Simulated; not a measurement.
# C4Se3, a composed functional: a self-consistent calculation at fixed positions

Program: an electronic-structure code (development build), plane waves with its own PAW datasets. The cell is a known structure type with other elements put in, at an estimated volume. It was generated, and needn't be a real material.

## Input

Lengths are in Å, energies in eV and positions fractional. Keys for the starting density, mixing and convergence are left out.

```yaml
crystal:
  lattice:
    - [0.0, -1.890777, 3.190432]
    - [0.724781, -1.746338, -3.190432]
    - [9.488241, 0.0, 0.0]
  atoms:
    - { symbol: C, position: [0.295, 0.59, 0.115] }
    - { symbol: Se, position: [0.219, 0.438, 0.343] }
    - { symbol: C, position: [0.871, 0.742, 0.387] }
    - { symbol: C, position: [0.704, 0.408, 0.888] }
    - { symbol: Se, position: [0.783, 0.566, 0.651] }
    - { symbol: Se, position: [0.0, 0.0, 0.0] }
    - { symbol: C, position: [0.131, 0.262, 0.607] }
kpoints:
  mp_grid: { grid: [6, 6, 2], shift: [0.0, 0.0, 0.5] }
magnetization:
  spin_polarized: false
scf:
  occupations: { method: gaussian, width: 0.0367 }
  lower_state_search: "off"
hamiltonian:
  pseudopotentials: { kind: paw }
  xc: { exchange: rpw86, correlation: pbe }
basis:
  ecutwfc: 420
```

## Result

- Free energy: -17509.1113 eV per cell, -2501.3016 eV per atom (its zero depends on the PAW datasets)
- Energy extrapolated to zero smearing: -17509.1069 eV per cell
- Valence electrons: 64
- k-points at the start of the run: 21
- Spin: not polarised

Electrons near each atom are the smooth valence density's integral over a sphere (radii in Å: C 1.06, Se 1.40). The spheres may overlap, only waves up to 11 Å⁻¹ are summed, and the values aren't ionic charges.

| Atom | Electrons |
|---|---|
| C 1 | 3.37 |
| Se 2 | 15.10 |
| C 3 | 3.48 |
| C 4 | 3.34 |
| Se 5 | 15.04 |
| Se 6 | 14.80 |
| C 7 | 3.48 |

Long-wave Fourier components of the smooth valence density, as its integral over the cell times exp(-iG·r), in electrons:

| h k l | d, Å | Re | Im |
|---|---|---|---|
| 0 0 1 | 9.243 | -2.09 | -0.49 |
| 0 0 2 | 4.622 | 5.94 | -0.33 |
| 1 0 0 | 3.190 | 17.7 | -0.06 |
| 1 -1 0 | 3.190 | 17.7 | 0.06 |
| 0 1 1 | 3.190 | 17.7 | 0.06 |
| 0 1 0 | 3.129 | -13.6 | 0.24 |
| 1 0 1 | 3.129 | -13.6 | -0.24 |
| 1 -1 -1 | 3.129 | -13.6 | 0.24 |
| 0 0 3 | 3.081 | 31.7 | 1.38 |
| 1 0 -1 | 2.914 | 22.6 | -0.24 |
| 1 -1 1 | 2.914 | 22.6 | 0.24 |
| 0 1 2 | 2.914 | 22.6 | 0.24 |
| 0 1 -1 | 2.779 | 20.9 | -0.53 |
| 1 0 2 | 2.779 | 20.9 | 0.53 |

This state isn't known to be the ground state.
